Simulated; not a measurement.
# GeAg2S4Ba, r2SCAN: a self-consistent calculation at fixed positions

Program: an electronic-structure code (development build), plane waves with its own PAW datasets. The cell is a slab in vacuum. It was generated, and needn't be a real material.

## Input

Lengths are in Å, energies in eV and positions fractional. Keys for the starting density, mixing and convergence are left out.

```yaml
crystal:
  lattice:
    - [6.429058, 0.0, 0.0]
    - [-2.622998, 5.828496, 0.0]
    - [0.0, 0.0, 21.05986305]
  atoms:
    - { symbol: Ge, position: [0.542982, 0.44128, 0.41534643] }
    - { symbol: Ag, position: [0.614713, 0.362082, 0.59638864] }
    - { symbol: Ag, position: [0.901533, 0.074284, 0.47918671] }
    - { symbol: S, position: [0.92129, 0.455024, 0.42409516] }
    - { symbol: S, position: [0.355437, 0.254751, 0.50552864] }
    - { symbol: S, position: [0.807456, 0.827789, 0.5755886] }
    - { symbol: S, position: [0.570481, 0.798619, 0.40361136] }
    - { symbol: Ba, position: [0.267521, 0.741387, 0.53214066] }
kpoints:
  mp_grid: { grid: [3, 3, 1], shift: [0.0, 0.5, 0.0] }
magnetization:
  spin_polarized: false
scf:
  occupations: { method: fermi_dirac }
  lower_state_search: "off"
hamiltonian:
  pseudopotentials: { kind: paw }
  xc: r2scan
efield:
  axis: 3
  dipole_correction: true
basis:
  ecutwfc: 500
```

## Result

- Free energy: -29101.1310 eV per cell, -3637.6414 eV per atom (its zero depends on the PAW datasets)
- Energy extrapolated to zero smearing: -29101.0862 eV per cell
- Valence electrons: 86
- k-points at the start of the run: 5
- Spin: not polarised

Electrons near each atom are the smooth valence density's integral over a sphere (radii in Å: Ge 1.40, Ag 1.40, S 1.32, Ba 1.40). The spheres may overlap, only waves up to 11 Å⁻¹ are summed, and the values aren't ionic charges.

| Atom | Electrons |
|---|---|
| Ge 1 | 12.87 |
| Ag 2 | 17.88 |
| Ag 3 | 17.94 |
| S 4 | 5.16 |
| S 5 | 5.36 |
| S 6 | 5.19 |
| S 7 | 5.21 |
| Ba 8 | 7.30 |

Long-wave Fourier components of the smooth valence density, as its integral over the cell times exp(-iG·r), in electrons:

| h k l | d, Å | Re | Im |
|---|---|---|---|
| 0 0 1 | 21.060 | -76.8 | -0.07 |
| 0 0 2 | 10.530 | 53.0 | 0.78 |
| 0 0 3 | 7.020 | -23.4 | -2.45 |
| 1 0 0 | 5.863 | -12.8 | 22.5 |
| 0 1 0 | 5.829 | -8.63 | -14.8 |
| 1 0 1 | 5.648 | 7.04 | -20.8 |
| 1 0 -1 | 5.648 | 10.7 | -17.0 |
| 0 1 1 | 5.617 | 8.04 | 13.2 |
| 0 1 -1 | 5.617 | 2.43 | 13.1 |
| 1 -1 0 | 5.383 | 15.2 | -6.43 |
| 0 0 4 | 5.265 | -1.72 | 4.96 |
| 1 -1 1 | 5.215 | -4.42 | 0.38 |
| 1 -1 -1 | 5.215 | -23.1 | 6.58 |
| 1 0 2 | 5.122 | 3.35 | 12.9 |

This state isn't known to be the ground state.
